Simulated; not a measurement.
# CrN2Cl2, a composed functional: a self-consistent calculation at fixed positions

Program: an electronic-structure code (development build), plane waves with its own PAW datasets. The cell is a known structure type with other elements put in, at an estimated volume. It was generated, and needn't be a real material.

## Input

Lengths are in Å, energies in eV and positions fractional. Keys for the starting density, mixing and convergence are left out.

```yaml
crystal:
  lattice:
    - [3.8960002, 3.94876504, 0.0]
    - [3.8960002, -3.94876504, 0.0]
    - [0.0, 0.0, -3.77240803]
  atoms:
    - { symbol: Cr, position: [0.0, 0.0, 0.0], spin: 3.0 }
    - { symbol: "N", position: [0.25, 0.75, 0.0], spin: 0.0 }
    - { symbol: "N", position: [0.75, 0.25, 0.0], spin: 0.0 }
    - { symbol: Cl, position: [0.226, 0.226, 0.5], spin: 0.0 }
    - { symbol: Cl, position: [0.774, 0.774, 0.5], spin: 0.0 }
kpoints:
  mp_grid: { grid: [3, 3, 5], shift: [0, 0, 0] }
magnetization:
  spin_polarized: true
scf:
  occupations: { method: fermi_dirac }
hamiltonian:
  pseudopotentials: { kind: paw }
  xc: { exchange: pbe, correlation: pbe, exx: { coeff: 0.117 } }
basis:
  ecutwfc: 420
```

## Result

- Free energy: -6300.1624 eV per cell, -1260.0325 eV per atom (its zero depends on the PAW datasets)
- Energy extrapolated to zero smearing: -6300.1624 eV per cell
- Valence electrons: 38
- k-points at the start of the run: 12
- Spin: collinear
- Total spin moment of the cell: about -2.0 μB

Electrons near each atom are the smooth valence density's integral over a sphere (radii in Å: Cr 1.40, N 1.02, Cl 1.28). The spheres may overlap, only waves up to 11 Å⁻¹ are summed, and the values aren't ionic charges. The spin moments are the program's own, from other spheres that don't overlap.

| Atom | Electrons | Spin moment, μB |
|---|---|---|
| Cr 1 | 13.22 | 2.44 |
| N 2 | 4.23 | -1.75 |
| N 3 | 4.23 | -1.75 |
| Cl 4 | 6.13 | -0.16 |
| Cl 5 | 6.13 | -0.16 |

Long-wave Fourier components of the smooth valence density, as its integral over the cell times exp(-iG·r), in electrons:

| h k l | d, Å | Re | Im |
|---|---|---|---|
| 0 1 0 | 5.547 | 13.7 | 0.00 |
| 1 0 0 | 5.547 | 13.7 | 0.00 |
| 1 -1 0 | 3.949 | 12.3 | 0.00 |
| 1 1 0 | 3.896 | 9.38 | 0.00 |
| 0 0 1 | 3.772 | 8.84 | 0.00 |
| 0 1 1 | 3.119 | 8.35 | 0.00 |
| 0 1 -1 | 3.119 | 8.35 | 0.00 |
| 1 0 1 | 3.119 | 8.35 | 0.00 |
| 1 0 -1 | 3.119 | 8.35 | 0.00 |
| 0 2 0 | 2.773 | -2.96 | 0.00 |
| 2 0 0 | 2.773 | -2.96 | 0.00 |
| 1 -1 1 | 2.728 | -3.15 | 0.00 |
| 1 -1 -1 | 2.728 | -3.15 | 0.00 |
| 1 1 1 | 2.710 | 20.3 | 0.00 |

This state isn't known to be the ground state.
